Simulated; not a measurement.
# Li2SH2, PBE: a self-consistent calculation at fixed positions

Program: an electronic-structure code (development build), plane waves with its own PAW datasets. The cell is a crystal's, with a point defect. It was generated, and needn't be a real material.

## Input

Lengths are in Å, energies in eV and positions fractional. Keys for the starting density, mixing and convergence are left out.

```yaml
crystal:
  lattice:
    - [-5.824268, -0.079703, -0.129406]
    - [0.021589, -2.7961, 2.770794]
    - [0.094321, 2.743315, 2.717017]
  atoms:
    - { symbol: Li, position: [0.505603, 0.503608, 0.499995] }
    - { symbol: Li, position: [0.002478, 0.520674, 0.507616] }
    - { symbol: S, position: [0.744628, 0.006909, 0.486046] }
    - { symbol: H, position: [0.747419, 0.977726, 0.144734] }
    - { symbol: H, position: [0.249516, 0.125064, 0.989678] }
kpoints:
  mp_grid: { grid: [3, 5, 5], shift: [0.5, 0.5, 0.0] }
magnetization:
  spin_polarized: false
scf:
  occupations: { method: fermi_dirac }
  lower_state_search: "off"
hamiltonian:
  pseudopotentials: { kind: paw }
  xc: pbe
basis:
  ecutwfc: 420
```

## Result

- Free energy: -1344.4031 eV per cell, -268.8806 eV per atom (its zero depends on the PAW datasets)
- Energy extrapolated to zero smearing: -1344.4031 eV per cell
- Valence electrons: 14
- k-points at the start of the run: 38
- Spin: not polarised

Electrons near each atom are the smooth valence density's integral over a sphere (radii in Å: Li 1.40, S 1.32, H 0.66). The spheres may overlap, only waves up to 11 Å⁻¹ are summed, and the values aren't ionic charges.

| Atom | Electrons |
|---|---|
| Li 1 | 2.56 |
| Li 2 | 2.49 |
| S 3 | 5.58 |
| H 4 | 0.77 |
| H 5 | 0.54 |

Long-wave Fourier components of the smooth valence density, as its integral over the cell times exp(-iG·r), in electrons:

| h k l | d, Å | Re | Im |
|---|---|---|---|
| 1 0 0 | 5.819 | -0.18 | 4.71 |
| 0 1 0 | 3.936 | 1.18 | -0.51 |
| 0 0 1 | 3.857 | -6.55 | -0.76 |
| 1 0 -1 | 3.292 | -0.78 | -3.89 |
| 1 -1 0 | 3.278 | 0.53 | 2.78 |
| 1 1 0 | 3.242 | -0.70 | 3.13 |
| 1 0 1 | 3.144 | 0.95 | -3.41 |
| 2 0 0 | 2.909 | -0.18 | -0.37 |
| 0 1 -1 | 2.768 | 1.89 | 0.12 |
| 0 1 1 | 2.741 | 2.03 | -1.36 |
| 1 1 -1 | 2.527 | -1.12 | -1.97 |
| 1 -1 -1 | 2.523 | -0.09 | -1.58 |
| 1 -1 1 | 2.474 | 1.19 | -1.63 |
| 1 1 1 | 2.439 | 0.15 | -1.91 |

This state isn't known to be the ground state.
